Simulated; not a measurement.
# Ga2SrH2, a composed functional: a self-consistent calculation at fixed positions

Program: an electronic-structure code (development build), plane waves with its own PAW datasets. The cell is a crystal's, with a point defect. It was generated, and needn't be a real material.

## Input

Lengths are in Å, energies in eV and positions fractional. Keys for the starting density, mixing and convergence are left out.

```yaml
crystal:
  lattice:
    - [2.139412, 3.63079, 0.077852]
    - [-2.088714, 3.60152, 0.112497]
    - [-0.037057, 0.117548, 4.636704]
  atoms:
    - { symbol: Ga, position: [0.360548, 0.313015, 0.47319] }
    - { symbol: Sr, position: [0.714039, 0.639389, 0.518729] }
    - { symbol: H, position: [0.356934, 0.340674, 0.100957] }
    - { symbol: H, position: [0.668584, 0.694883, 0.845004] }
    - { symbol: Ga, position: [0.982737, 0.003191, 0.007153] }
kpoints:
  mp_grid: { grid: [5, 5, 4], shift: [0.0, 0.0, 0.5] }
magnetization:
  spin_polarized: false
scf:
  occupations: { method: fermi_dirac }
  lower_state_search: "off"
hamiltonian:
  pseudopotentials: { kind: paw }
  xc:
    exchange: { pbe: { weight: 1.0, kappa: 0.999, mu: 0.2434 } }
    correlation: pbesol
basis:
  ecutwfc: 420
```

## Result

- Free energy: -11198.2275 eV per cell, -2239.6455 eV per atom (its zero depends on the PAW datasets)
- Energy extrapolated to zero smearing: -11198.2019 eV per cell
- Valence electrons: 38
- k-points at the start of the run: 50
- Spin: not polarised

Electrons near each atom are the smooth valence density's integral over a sphere (radii in Å: Ga 1.40, Sr 1.40, H 0.66). The spheres may overlap, only waves up to 11 Å⁻¹ are summed, and the values aren't ionic charges.

| Atom | Electrons |
|---|---|
| Ga 1 | 12.43 |
| Sr 2 | 8.84 |
| H 3 | 0.63 |
| H 4 | 0.79 |
| Ga 5 | 11.72 |

Long-wave Fourier components of the smooth valence density, as its integral over the cell times exp(-iG·r), in electrons:

| h k l | d, Å | Re | Im |
|---|---|---|---|
| 0 0 1 | 4.631 | -5.63 | -1.19 |
| 1 0 0 | 3.672 | 1.36 | -0.88 |
| 0 1 0 | 3.626 | 1.78 | -4.90 |
| 1 1 0 | 3.612 | 1.07 | 5.28 |
| 1 1 1 | 2.923 | 17.8 | -3.63 |
| 0 1 1 | 2.913 | 12.0 | 4.38 |
| 1 0 1 | 2.894 | 12.4 | 3.74 |
| 1 0 -1 | 2.861 | 17.1 | 3.05 |
| 0 1 -1 | 2.801 | 16.8 | 4.61 |
| 1 1 -1 | 2.779 | 12.1 | -3.07 |
| 0 0 2 | 2.316 | 18.0 | 1.18 |
| 1 -1 0 | 2.114 | 17.5 | -2.35 |
| 2 1 0 | 2.106 | 17.6 | -1.48 |
| 1 2 0 | 2.079 | 17.8 | 0.89 |

This state isn't known to be the ground state.
